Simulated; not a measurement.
# Y2Sn5Sb, r2SCAN: a self-consistent calculation at fixed positions

Program: an electronic-structure code (development build), plane waves with its own PAW datasets. The cell is a crystal's, with a point defect. It was generated, and needn't be a real material.

## Input

Lengths are in Å, energies in eV and positions fractional. Keys for the starting density, mixing and convergence are left out.

```yaml
crystal:
  lattice:
    - [4.668459, -0.001418, -4.689672]
    - [-0.002727, 4.686823, -0.00131]
    - [4.665288, -0.004037, 4.6865]
  atoms:
    - { symbol: "Y", position: [0.017413, 0.026827, 0.98001] }
    - { symbol: "Y", position: [0.497525, 0.980276, 0.497805] }
    - { symbol: Sn, position: [0.210333, 0.504683, 0.717386] }
    - { symbol: Sb, position: [0.759136, 0.529741, 0.242956] }
    - { symbol: Sn, position: [0.983523, 0.966639, 0.514066] }
    - { symbol: Sn, position: [0.527589, 0.983503, 0.971429] }
    - { symbol: Sn, position: [0.2396, 0.51141, 0.274045] }
    - { symbol: Sn, position: [0.74652, 0.456039, 0.757374] }
kpoints:
  mp_grid: { grid: [3, 4, 3], shift: [0.5, 0.0, 0.5] }
magnetization:
  spin_polarized: false
scf:
  occupations: { method: fermi_dirac, width: 0.0152 }
  lower_state_search: "off"
hamiltonian:
  pseudopotentials: { kind: paw }
  xc: r2scan
basis:
  ecutwfc: 500
```

## Result

- Free energy: -44414.2385 eV per cell, -5551.7798 eV per atom (its zero depends on the PAW datasets)
- Energy extrapolated to zero smearing: -44414.2375 eV per cell
- Valence electrons: 107
- k-points at the start of the run: 19
- Spin: not polarised

Electrons near each atom are the smooth valence density's integral over a sphere (radii in Å: Y 1.40, Sn 1.40, Sb 1.40). The spheres may overlap, only waves up to 11 Å⁻¹ are summed, and the values aren't ionic charges.

| Atom | Electrons |
|---|---|
| Y 1 | 8.85 |
| Y 2 | 8.83 |
| Sn 3 | 12.33 |
| Sb 4 | 13.10 |
| Sn 5 | 12.32 |
| Sn 6 | 12.25 |
| Sn 7 | 12.26 |
| Sn 8 | 12.30 |

Long-wave Fourier components of the smooth valence density, as its integral over the cell times exp(-iG·r), in electrons:

| h k l | d, Å | Re | Im |
|---|---|---|---|
| 1 0 0 | 6.617 | 4.37 | 3.51 |
| 0 0 1 | 6.613 | -3.39 | 3.26 |
| 1 0 -1 | 4.688 | -6.81 | 3.65 |
| 0 1 0 | 4.687 | -7.05 | 3.34 |
| 1 0 1 | 4.667 | -6.65 | 5.90 |
| 0 1 -1 | 3.826 | -2.35 | -7.58 |
| 1 -1 0 | 3.825 | -4.76 | 1.96 |
| 1 1 0 | 3.824 | -2.38 | 0.61 |
| 0 1 1 | 3.822 | 7.33 | 1.20 |
| 1 1 -1 | 3.316 | -4.80 | -9.68 |
| 1 -1 -1 | 3.314 | -4.13 | 3.75 |
| 1 -1 1 | 3.309 | -6.20 | -5.42 |
| 2 0 0 | 3.309 | -6.67 | -6.90 |
| 0 0 2 | 3.306 | -6.74 | 2.24 |

This state isn't known to be the ground state.
